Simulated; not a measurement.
# Mg6Dy4F4, PBE: a self-consistent calculation at fixed positions

Program: an electronic-structure code (development build), plane waves with its own PAW datasets. The cell is a stack of two films. It was generated, and needn't be a real material.

## Input

Lengths are in Å, energies in eV and positions fractional. Keys for the starting density, mixing and convergence are left out.

```yaml
crystal:
  lattice:
    - [4.862406, -0.059238, -0.051684]
    - [0.049926, -4.304514, -0.03681]
    - [-0.147853, 0.124945, 14.061421]
  atoms:
    - { symbol: Mg, position: [0.275671, 0.796416, 0.091154] }
    - { symbol: Mg, position: [0.782558, 0.80389, 0.273521] }
    - { symbol: Mg, position: [0.274801, 0.798138, 0.454809] }
    - { symbol: Mg, position: [0.77762, 0.797798, 0.637689] }
    - { symbol: Dy, position: [0.801082, 0.315214, 0.101932] }
    - { symbol: Dy, position: [0.28344, 0.3156, 0.271491] }
    - { symbol: Dy, position: [0.789378, 0.306819, 0.452913] }
    - { symbol: Dy, position: [0.263965, 0.285973, 0.631366] }
    - { symbol: Mg, position: [0.466378, 0.412279, 0.902285] }
    - { symbol: Mg, position: [0.93127, 0.928142, 0.810033] }
    - { symbol: F, position: [0.745733, 0.7147, 0.910958] }
    - { symbol: F, position: [0.235925, 0.5942, 0.805348] }
    - { symbol: F, position: [0.175121, 0.105068, 0.911107] }
    - { symbol: F, position: [0.669194, 0.216416, 0.808989] }
kpoints:
  mp_grid: { grid: [4, 4, 2], shift: [0.0, 0.0, 0.0] }
magnetization:
  spin_polarized: false
scf:
  occupations: { method: fermi_dirac }
  lower_state_search: "off"
hamiltonian:
  pseudopotentials: { kind: paw }
  xc: pbe
basis:
  ecutwfc: 420
```

## Result

- Free energy: -57189.7965 eV per cell, -4084.9855 eV per atom (its zero depends on the PAW datasets)
- Energy extrapolated to zero smearing: -57188.2153 eV per cell
- Valence electrons: 168
- k-points at the start of the run: 20
- Spin: not polarised

Electrons near each atom are the smooth valence density's integral over a sphere (radii in Å: Mg 1.40, Dy 1.40, F 0.96). The spheres may overlap, only waves up to 11 Å⁻¹ are summed, and the values aren't ionic charges.

| Atom | Electrons |
|---|---|
| Mg 1 | 8.91 |
| Mg 2 | 8.99 |
| Mg 3 | 8.98 |
| Mg 4 | 9.01 |
| Dy 5 | 17.91 |
| Dy 6 | 17.92 |
| Dy 7 | 17.91 |
| Dy 8 | 17.87 |
| Mg 9 | 10.02 |
| Mg 10 | 10.08 |
| F 11 | 6.74 |
| F 12 | 6.74 |
| F 13 | 6.73 |
| F 14 | 6.81 |

Long-wave Fourier components of the smooth valence density, as its integral over the cell times exp(-iG·r), in electrons:

| h k l | d, Å | Re | Im |
|---|---|---|---|
| 0 0 1 | 14.057 | 0.38 | 2.44 |
| 0 0 2 | 7.029 | -5.28 | 5.68 |
| 1 0 0 | 4.861 | 4.48 | 0.65 |
| 0 0 3 | 4.686 | -15.4 | 5.80 |
| 1 0 -1 | 4.624 | -4.88 | 4.82 |
| 1 0 1 | 4.564 | 1.06 | 5.00 |
| 0 1 0 | 4.303 | -11.3 | -27.9 |
| 0 1 -1 | 4.134 | 6.91 | -0.89 |
| 0 1 1 | 4.095 | -7.26 | 13.0 |
| 1 0 -2 | 4.037 | 3.07 | 14.9 |
| 1 0 2 | 3.959 | -4.71 | 6.51 |
| 0 1 -2 | 3.698 | 3.45 | -2.51 |
| 0 1 2 | 3.642 | -9.09 | 0.23 |
| 0 0 4 | 3.514 | -22.4 | -5.56 |

This state isn't known to be the ground state.
